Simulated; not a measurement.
# Ba4Hg2, a composed functional: a self-consistent calculation at fixed positions

Program: an electronic-structure code (development build), plane waves with its own PAW datasets. The cell is disordered. It was generated, and needn't be a real material.

## Input

Lengths are in Å, energies in eV and positions fractional. Keys for the starting density, mixing and convergence are left out.

```yaml
crystal:
  lattice:
    - [7.023834, 0.965416, -0.423017]
    - [0.283241, 6.691386, 0.052345]
    - [0.127735, -0.63937, 6.208862]
  atoms:
    - { symbol: Ba, position: [0.099513, 0.917745, 0.756242] }
    - { symbol: Ba, position: [0.733288, 0.351738, 0.04885] }
    - { symbol: Ba, position: [0.631762, 0.716988, 0.582268] }
    - { symbol: Ba, position: [0.344365, 0.263982, 0.43306] }
    - { symbol: Hg, position: [0.24124, 0.775917, 0.245695] }
    - { symbol: Hg, position: [0.183627, 0.431645, 0.939511] }
kpoints:
  mp_grid: { grid: [3, 3, 3], shift: [0.5, 0.0, 0.0] }
magnetization:
  spin_polarized: false
scf:
  occupations: { method: fermi_dirac, width: 0.0218 }
  lower_state_search: "off"
hamiltonian:
  pseudopotentials: { kind: paw }
  xc:
    exchange: { pbe: { weight: 1.0, kappa: 1.131, mu: 0.2738 } }
    correlation: pbe
basis:
  ecutwfc: 420
```

## Result

- Free energy: -51866.6850 eV per cell, -8644.4475 eV per atom (its zero depends on the PAW datasets)
- Energy extrapolated to zero smearing: -51866.6803 eV per cell
- Valence electrons: 80
- k-points at the start of the run: 14
- Spin: not polarised

Electrons near each atom are the smooth valence density's integral over a sphere (radii in Å: Ba 1.40, Hg 1.40). The spheres may overlap, only waves up to 11 Å⁻¹ are summed, and the values aren't ionic charges.

| Atom | Electrons |
|---|---|
| Ba 1 | 7.39 |
| Ba 2 | 7.35 |
| Ba 3 | 7.38 |
| Ba 4 | 7.38 |
| Hg 5 | 18.60 |
| Hg 6 | 18.59 |

Long-wave Fourier components of the smooth valence density, as its integral over the cell times exp(-iG·r), in electrons:

| h k l | d, Å | Re | Im |
|---|---|---|---|
| 1 0 0 | 6.985 | 4.25 | -32.5 |
| 0 1 0 | 6.567 | -13.6 | 7.74 |
| 0 0 1 | 6.211 | 11.1 | -5.35 |
| 1 1 0 | 5.261 | 7.47 | 4.13 |
| 1 0 -1 | 4.730 | 22.1 | -14.1 |
| 0 1 -1 | 4.719 | -24.3 | -7.74 |
| 1 0 1 | 4.559 | 2.51 | -2.23 |
| 1 -1 0 | 4.418 | -7.37 | 3.61 |
| 0 1 1 | 4.331 | -5.70 | -11.9 |
| 1 1 -1 | 4.221 | 2.87 | 23.4 |
| 1 1 1 | 3.836 | -2.30 | -7.81 |
| 1 -1 1 | 3.660 | -17.7 | 27.4 |
| 1 -1 -1 | 3.543 | -2.71 | -6.81 |
| 2 0 0 | 3.493 | -28.1 | -17.0 |

This state isn't known to be the ground state.
